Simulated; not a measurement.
# La2N2, r2SCAN: a self-consistent calculation at fixed positions

Program: an electronic-structure code (development build), plane waves with its own PAW datasets. The cell is disordered. It was generated, and needn't be a real material.

## Input

Lengths are in Å, energies in eV and positions fractional. Keys for the starting density, mixing and convergence are left out.

```yaml
crystal:
  lattice:
    - [4.859093, 0.050336, -0.223827]
    - [0.19869, 5.181355, -0.077706]
    - [0.225572, 0.117802, 3.202522]
  atoms:
    - { symbol: La, position: [0.473682, 0.924558, 0.336238] }
    - { symbol: La, position: [0.958906, 0.214656, 0.829133] }
    - { symbol: "N", position: [0.829578, 0.569498, 0.3163] }
    - { symbol: "N", position: [0.100226, 0.655178, 0.612766] }
kpoints:
  mp_grid: { grid: [4, 4, 6], shift: [0.0, 0.0, 0.5] }
magnetization:
  spin_polarized: false
scf:
  occupations: { method: fermi_dirac }
  lower_state_search: "off"
hamiltonian:
  pseudopotentials: { kind: paw }
  xc: r2scan
basis:
  ecutwfc: 500
```

## Result

- Free energy: -13297.1698 eV per cell, -3324.2924 eV per atom (its zero depends on the PAW datasets)
- Energy extrapolated to zero smearing: -13297.1130 eV per cell
- Valence electrons: 32
- k-points at the start of the run: 48
- Spin: not polarised

Electrons near each atom are the smooth valence density's integral over a sphere (radii in Å: La 1.40, N 1.02). The spheres may overlap, only waves up to 11 Å⁻¹ are summed, and the values aren't ionic charges.

| Atom | Electrons |
|---|---|
| La 1 | 8.48 |
| La 2 | 8.48 |
| N 3 | 4.68 |
| N 4 | 4.61 |

Long-wave Fourier components of the smooth valence density, as its integral over the cell times exp(-iG·r), in electrons:

| h k l | d, Å | Re | Im |
|---|---|---|---|
| 0 1 0 | 5.178 | 1.75 | 1.68 |
| 1 0 0 | 4.857 | 5.44 | 1.89 |
| 1 1 0 | 3.632 | -4.80 | -6.38 |
| 1 -1 0 | 3.459 | -8.80 | 1.47 |
| 0 0 1 | 3.211 | -4.28 | -0.69 |
| 0 1 1 | 2.758 | 5.12 | -5.27 |
| 1 0 1 | 2.708 | 3.37 | 6.78 |
| 0 1 -1 | 2.701 | -2.41 | -4.37 |
| 1 0 -1 | 2.650 | -1.74 | -4.63 |
| 0 2 0 | 2.589 | -0.02 | -3.83 |
| 1 1 1 | 2.447 | -0.46 | 3.27 |
| 2 0 0 | 2.429 | 3.87 | 1.75 |
| 1 1 -1 | 2.366 | 4.62 | -6.12 |
| 1 -1 1 | 2.355 | -0.23 | 2.77 |

This state isn't known to be the ground state.
